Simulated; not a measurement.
# SnHgK2Se4, a composed functional: a self-consistent calculation at fixed positions

Program: an electronic-structure code (development build), plane waves with its own PAW datasets. The cell is strained, with displaced atoms. It was generated, and needn't be a real material.

## Input

Lengths are in Å, energies in eV and positions fractional. Keys for the starting density, mixing and convergence are left out.

```yaml
crystal:
  lattice:
    - [-4.053119, 4.014644, 3.367798]
    - [4.000808, -3.979792, 3.266607]
    - [3.927577, 3.85425, -3.327337]
  atoms:
    - { symbol: Sn, position: [0.504878, 0.51128, 0.999898] }
    - { symbol: Hg, position: [0.002977, 0.005376, 0.007137] }
    - { symbol: K, position: [0.513221, 0.014408, 0.507473] }
    - { symbol: K, position: [0.997081, 0.505312, 0.500163] }
    - { symbol: Se, position: [0.565791, 0.573262, 0.651528] }
    - { symbol: Se, position: [0.432742, 0.08908, 0.99543] }
    - { symbol: Se, position: [0.903839, 0.905356, 0.34625] }
    - { symbol: Se, position: [0.09364, 0.442555, 0.000426] }
kpoints:
  mp_grid: { grid: [4, 4, 4], shift: [0.5, 0.0, 0.0] }
magnetization:
  spin_polarized: false
scf:
  occupations: { method: methfessel_paxton, width: 0.2521 }
  lower_state_search: "off"
hamiltonian:
  pseudopotentials: { kind: paw }
  xc: { exchange: { slater: 0.41, rpbe: 0.59 }, correlation: pbe }
basis:
  ecutwfc: 420
```

## Result

- Free energy: -44332.6100 eV per cell, -5541.5763 eV per atom (its zero depends on the PAW datasets)
- Energy extrapolated to zero smearing: -44332.6100 eV per cell
- Valence electrons: 116
- k-points at the start of the run: 32
- Spin: not polarised

Electrons near each atom are the smooth valence density's integral over a sphere (radii in Å: Sn 1.40, Hg 1.40, K 1.40, Se 1.40). The spheres may overlap, only waves up to 11 Å⁻¹ are summed, and the values aren't ionic charges.

| Atom | Electrons |
|---|---|
| Sn 1 | 12.46 |
| Hg 2 | 18.69 |
| K 3 | 7.84 |
| K 4 | 7.84 |
| Se 5 | 15.10 |
| Se 6 | 15.05 |
| Se 7 | 15.13 |
| Se 8 | 15.06 |

Long-wave Fourier components of the smooth valence density, as its integral over the cell times exp(-iG·r), in electrons:

| h k l | d, Å | Re | Im |
|---|---|---|---|
| 1 -1 0 | 5.673 | 26.4 | 0.82 |
| 0 0 1 | 5.496 | 26.1 | -0.15 |
| 1 0 -1 | 5.125 | 3.27 | -0.58 |
| 1 0 0 | 5.096 | 3.20 | 0.80 |
| 0 1 0 | 5.049 | 3.41 | 1.48 |
| 0 1 -1 | 5.046 | 3.50 | 0.00 |
| 1 -1 -1 | 3.962 | 8.31 | 1.59 |
| 1 -1 1 | 3.933 | 8.16 | -0.92 |
| 1 1 -1 | 3.317 | -12.6 | -0.86 |
| 2 -1 -1 | 3.178 | 5.16 | 33.6 |
| 2 -1 0 | 3.163 | 4.75 | 32.1 |
| 1 -2 0 | 3.130 | 6.69 | -34.0 |
| 1 -2 1 | 3.122 | 7.15 | -32.0 |
| 1 0 -2 | 3.103 | 5.16 | -30.8 |

This state isn't known to be the ground state.
